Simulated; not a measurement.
# Ba2Br2F2, PBE: a self-consistent calculation at fixed positions

Program: an electronic-structure code (development build), plane waves with its own PAW datasets. The cell is strained, with displaced atoms. It was generated, and needn't be a real material.

## Input

Lengths are in Å, energies in eV and positions fractional. Keys for the starting density, mixing and convergence are left out.

```yaml
crystal:
  lattice:
    - [4.464051, -0.025081, -0.066188]
    - [-0.025081, 4.442276, 0.085304]
    - [-0.109251, 0.140804, 7.175848]
  atoms:
    - { symbol: Ba, position: [0.25422, 0.288154, 0.187931] }
    - { symbol: Ba, position: [0.751951, 0.701159, 0.825119] }
    - { symbol: Br, position: [0.238044, 0.242387, 0.676621] }
    - { symbol: Br, position: [0.723498, 0.78919, 0.358461] }
    - { symbol: F, position: [0.719344, 0.257504, 0.00941] }
    - { symbol: F, position: [0.230698, 0.78001, 0.003871] }
kpoints:
  mp_grid: { grid: [4, 4, 3], shift: [0.0, 0.5, 0.5] }
magnetization:
  spin_polarized: false
scf:
  occupations: { method: fermi_dirac }
  lower_state_search: "off"
hamiltonian:
  pseudopotentials: { kind: paw }
  xc: pbe
basis:
  ecutwfc: 420
```

## Result

- Free energy: -19094.6327 eV per cell, -3182.4388 eV per atom (its zero depends on the PAW datasets)
- Energy extrapolated to zero smearing: -19094.6327 eV per cell
- Valence electrons: 48
- k-points at the start of the run: 24
- Spin: not polarised

Electrons near each atom are the smooth valence density's integral over a sphere (radii in Å: Ba 1.40, Br 1.40, F 0.96). The spheres may overlap, only waves up to 11 Å⁻¹ are summed, and the values aren't ionic charges.

| Atom | Electrons |
|---|---|
| Ba 1 | 7.39 |
| Ba 2 | 7.43 |
| Br 3 | 6.15 |
| Br 4 | 6.14 |
| F 5 | 6.74 |
| F 6 | 6.73 |

Long-wave Fourier components of the smooth valence density, as its integral over the cell times exp(-iG·r), in electrons:

| h k l | d, Å | Re | Im |
|---|---|---|---|
| 0 0 1 | 7.170 | 13.6 | -0.09 |
| 1 0 0 | 4.462 | -0.97 | -0.12 |
| 0 1 0 | 4.440 | -0.84 | -0.33 |
| 0 1 1 | 3.841 | -3.02 | -1.34 |
| 1 0 -1 | 3.840 | 1.74 | -1.50 |
| 1 0 1 | 3.739 | -1.98 | 0.58 |
| 0 1 -1 | 3.711 | 1.01 | 0.40 |
| 0 0 2 | 3.585 | 2.86 | 0.19 |
| 1 -1 0 | 3.164 | 2.49 | -2.08 |
| 1 1 0 | 3.131 | -2.16 | 0.20 |
| 1 -1 -1 | 2.948 | -13.0 | -4.71 |
| 1 1 1 | 2.876 | 13.1 | -0.30 |
| 1 1 -1 | 2.863 | 8.93 | 0.96 |
| 1 -1 1 | 2.844 | -8.37 | -3.06 |

This state isn't known to be the ground state.
